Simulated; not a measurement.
# PrNi3, r2SCAN: a self-consistent calculation at fixed positions

Program: an electronic-structure code (development build), plane waves with its own PAW datasets. The cell is a known structure type with other elements put in, at an estimated volume. It was generated, and needn't be a real material.

## Input

Lengths are in Å, energies in eV and positions fractional. Keys for the starting density, mixing and convergence are left out.

```yaml
crystal:
  lattice:
    - [3.820258, 0.0, 0.0]
    - [0.0, 3.820258, 0.0]
    - [0.0, 0.0, 3.820258]
  atoms:
    - { symbol: Pr, position: [0.0, 0.0, 0.0] }
    - { symbol: Ni, position: [0.0, 0.5, 0.5] }
    - { symbol: Ni, position: [0.5, 0.0, 0.5] }
    - { symbol: Ni, position: [0.5, 0.5, 0.0] }
kpoints:
  mp_grid: { grid: [5, 5, 5], shift: [0.0, 0.0, 0.0] }
magnetization:
  spin_polarized: false
scf:
  occupations: { method: fermi_dirac }
  lower_state_search: standard
hamiltonian:
  pseudopotentials: { kind: paw }
  xc: r2scan
basis:
  ecutwfc: 500
```

## Result

- Free energy: -24484.1580 eV per cell, -6121.0395 eV per atom (its zero depends on the PAW datasets)
- Energy extrapolated to zero smearing: -24484.0134 eV per cell
- Valence electrons: 67
- k-points at the start of the run: 10
- Spin: not polarised

Electrons near each atom are the smooth valence density's integral over a sphere (radii in Å: Pr 1.40, Ni 1.38). The spheres may overlap, only waves up to 11 Å⁻¹ are summed, and the values aren't ionic charges.

| Atom | Electrons |
|---|---|
| Pr 1 | 10.97 |
| Ni 2 | 17.84 |
| Ni 3 | 17.84 |
| Ni 4 | 17.84 |

Long-wave Fourier components of the smooth valence density, as its integral over the cell times exp(-iG·r), in electrons:

| h k l | d, Å | Re | Im |
|---|---|---|---|
| 0 0 1 | 3.820 | -7.55 | 0.00 |
| 0 1 0 | 3.820 | -7.55 | 0.00 |
| 1 0 0 | 3.820 | -7.55 | 0.00 |
| 0 1 1 | 2.701 | -8.21 | 0.00 |
| 0 1 -1 | 2.701 | -8.21 | 0.00 |
| 1 0 1 | 2.701 | -8.21 | 0.00 |
| 1 0 -1 | 2.701 | -8.21 | 0.00 |
| 1 1 0 | 2.701 | -8.21 | 0.00 |
| 1 -1 0 | 2.701 | -8.21 | 0.00 |
| 1 1 1 | 2.206 | 37.0 | 0.00 |
| 1 1 -1 | 2.206 | 37.0 | 0.00 |
| 1 -1 1 | 2.206 | 37.0 | 0.00 |
| 1 -1 -1 | 2.206 | 37.0 | 0.00 |
| 0 0 2 | 1.910 | 32.2 | 0.00 |

This state isn't known to be the ground state.
